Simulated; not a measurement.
# Na8Ag4As4, PBE: a self-consistent calculation at fixed positions

Program: an electronic-structure code (development build), plane waves with its own PAW datasets. The cell is a slab in vacuum. It was generated, and needn't be a real material.

## Input

Lengths are in Å, energies in eV and positions fractional. Keys for the starting density, mixing and convergence are left out.

```yaml
crystal:
  lattice:
    - [5.567222, 0.0, 0.0]
    - [0.289557, -5.633949, 0.0]
    - [0.0, 0.0, 28.22214067]
  atoms:
    - { symbol: Na, position: [0.781758, 0.986237, 0.45431094] }
    - { symbol: Na, position: [0.764738, 0.114531, 0.66308384] }
    - { symbol: Na, position: [0.181703, 0.085722, 0.38000176] }
    - { symbol: Na, position: [0.314039, 0.19098, 0.58110765] }
    - { symbol: Na, position: [0.298765, 0.660374, 0.31855358] }
    - { symbol: Na, position: [0.341218, 0.815136, 0.50474373] }
    - { symbol: Na, position: [0.801503, 0.32797, 0.30947362] }
    - { symbol: Na, position: [0.875956, 0.393359, 0.52760101] }
    - { symbol: Ag, position: [0.022821, 0.607154, 0.41097596] }
    - { symbol: Ag, position: [0.064527, 0.653558, 0.62650312] }
    - { symbol: Ag, position: [0.532521, 0.607183, 0.42269136] }
    - { symbol: Ag, position: [0.574011, 0.654523, 0.63821493] }
    - { symbol: As, position: [0.746058, 0.802565, 0.36183897] }
    - { symbol: As, position: [0.816608, 0.956308, 0.56564427] }
    - { symbol: As, position: [0.346559, 0.308499, 0.48191735] }
    - { symbol: As, position: [0.373366, 0.429846, 0.69052638] }
kpoints:
  mp_grid: { grid: [3, 3, 1], shift: [0.5, 0.5, 0.0] }
magnetization:
  spin_polarized: false
scf:
  occupations: { method: fermi_dirac }
hamiltonian:
  pseudopotentials: { kind: paw }
  xc: pbe
basis:
  ecutwfc: 420
efield:
  axis: 3
  dipole_correction: true
```

## Result

- Free energy: -61678.8426 eV per cell, -3854.9277 eV per atom (its zero depends on the PAW datasets)
- Energy extrapolated to zero smearing: -61678.7154 eV per cell
- Valence electrons: 208
- k-points at the start of the run: 5
- Spin: not polarised

Electrons near each atom are the smooth valence density's integral over a sphere (radii in Å: Na 1.40, Ag 1.40, As 1.40). The spheres may overlap, only waves up to 11 Å⁻¹ are summed, and the values aren't ionic charges.

| Atom | Electrons |
|---|---|
| Na 1 | 8.38 |
| Na 2 | 8.26 |
| Na 3 | 8.27 |
| Na 4 | 8.28 |
| Na 5 | 8.26 |
| Na 6 | 8.32 |
| Na 7 | 8.20 |
| Na 8 | 8.31 |
| Ag 9 | 18.20 |
| Ag 10 | 18.00 |
| Ag 11 | 18.21 |
| Ag 12 | 18.17 |
| As 13 | 14.27 |
| As 14 | 13.93 |
| As 15 | 13.96 |
| As 16 | 13.97 |

Long-wave Fourier components of the smooth valence density, as the integral over the cell of the density times exp(-iG·r), in electrons:

| h k l | d, Å | Re | Im |
|---|---|---|---|
| 0 0 1 | 28.222 | -154 | 4.61 |
| 0 0 2 | 14.111 | 39.8 | -0.42 |
| 0 0 3 | 9.407 | 43.7 | -12.0 |
| 0 0 4 | 7.056 | -51.3 | 23.1 |
| 0 0 5 | 5.644 | 14.5 | -23.5 |
| 0 1 0 | 5.634 | -32.2 | 32.6 |
| 1 0 0 | 5.560 | -7.20 | 6.94 |
| 0 1 1 | 5.525 | 25.6 | -28.5 |
| 0 1 -1 | 5.525 | 10.0 | -20.8 |
| 1 0 1 | 5.455 | 8.27 | -14.7 |
| 1 0 -1 | 5.455 | -2.80 | 4.86 |
| 0 1 2 | 5.232 | -0.85 | 0.29 |
| 0 1 -2 | 5.232 | 19.5 | 4.68 |
| 1 0 2 | 5.173 | 1.48 | 4.06 |

This state isn't known to be the ground state.
